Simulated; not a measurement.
# Cu4Bi4Ba4, r2SCAN: a self-consistent calculation at fixed positions

Program: an electronic-structure code (development build), plane waves with its own PAW datasets. The cell is a slab in vacuum. It was generated, and needn't be a real material.

## Input

Lengths are in Å, energies in eV and positions fractional. Keys for the starting density, mixing and convergence are left out.

```yaml
crystal:
  lattice:
    - [12.695945, 0.0, 0.0]
    - [0.073927, 4.60963, 0.0]
    - [0.0, 0.0, 21.35815246]
  atoms:
    - { symbol: Cu, position: [0.613431, 0.261257, 0.44867985] }
    - { symbol: Cu, position: [0.403096, 0.729102, 0.59903533] }
    - { symbol: Cu, position: [0.185283, 0.2475, 0.3979745] }
    - { symbol: Cu, position: [0.972426, 0.74887, 0.54659584] }
    - { symbol: Bi, position: [0.10484, 0.746734, 0.45268437] }
    - { symbol: Bi, position: [0.904403, 0.222185, 0.6020255] }
    - { symbol: Bi, position: [0.68207, 0.734742, 0.39919957] }
    - { symbol: Bi, position: [0.469905, 0.239224, 0.54914493] }
    - { symbol: Ba, position: [0.893183, 0.276828, 0.4200447] }
    - { symbol: Ba, position: [0.693958, 0.730535, 0.57538356] }
    - { symbol: Ba, position: [0.391328, 0.737653, 0.41866404] }
    - { symbol: Ba, position: [0.188904, 0.246944, 0.57309126] }
kpoints:
  mp_grid: { grid: [2, 4, 1], shift: [0.0, 0.5, 0.0] }
magnetization:
  spin_polarized: false
scf:
  occupations: { method: fermi_dirac, width: 0.0461 }
  lower_state_search: "off"
hamiltonian:
  pseudopotentials: { kind: paw }
  xc: r2scan
efield:
  axis: 3
  dipole_correction: true
  amplitude: -0.061
basis:
  ecutwfc: 500
```

## Result

- Free energy: -100029.9573 eV per cell, -8335.8298 eV per atom (its zero depends on the PAW datasets)
- Energy extrapolated to zero smearing: -100029.9338 eV per cell
- Valence electrons: 176
- k-points at the start of the run: 4
- Spin: not polarised

Electrons near each atom are the smooth valence density's integral over a sphere (radii in Å: Cu 1.40, Bi 1.40, Ba 1.40). The spheres may overlap, only waves up to 11 Å⁻¹ are summed, and the values aren't ionic charges.

| Atom | Electrons |
|---|---|
| Cu 1 | 18.38 |
| Cu 2 | 18.29 |
| Cu 3 | 18.23 |
| Cu 4 | 18.42 |
| Bi 5 | 12.99 |
| Bi 6 | 12.93 |
| Bi 7 | 12.97 |
| Bi 8 | 12.97 |
| Ba 9 | 7.34 |
| Ba 10 | 7.33 |
| Ba 11 | 7.31 |
| Ba 12 | 7.33 |

Long-wave Fourier components of the smooth valence density, as the integral over the cell of the density times exp(-iG·r), in electrons:

| h k l | d, Å | Re | Im |
|---|---|---|---|
| 0 0 1 | 21.358 | -153 | -1.22 |
| 1 0 0 | 12.694 | -0.11 | -2.44 |
| 1 0 1 | 10.912 | -0.34 | 1.23 |
| 1 0 -1 | 10.912 | -0.01 | 1.99 |
| 0 0 2 | 10.679 | 93.5 | 1.58 |
| 1 0 2 | 8.172 | 0.83 | 1.06 |
| 1 0 -2 | 8.172 | 1.28 | 0.53 |
| 0 0 3 | 7.119 | -21.5 | -0.72 |
| 2 0 0 | 6.347 | 16.8 | -8.72 |
| 1 0 3 | 6.210 | -1.06 | -3.12 |
| 1 0 -3 | 6.210 | -3.97 | -5.36 |
| 2 0 1 | 6.084 | -49.6 | 28.6 |
| 2 0 -1 | 6.084 | 13.8 | -9.67 |
| 2 0 2 | 5.456 | 72.3 | -42.3 |

This state isn't known to be the ground state.
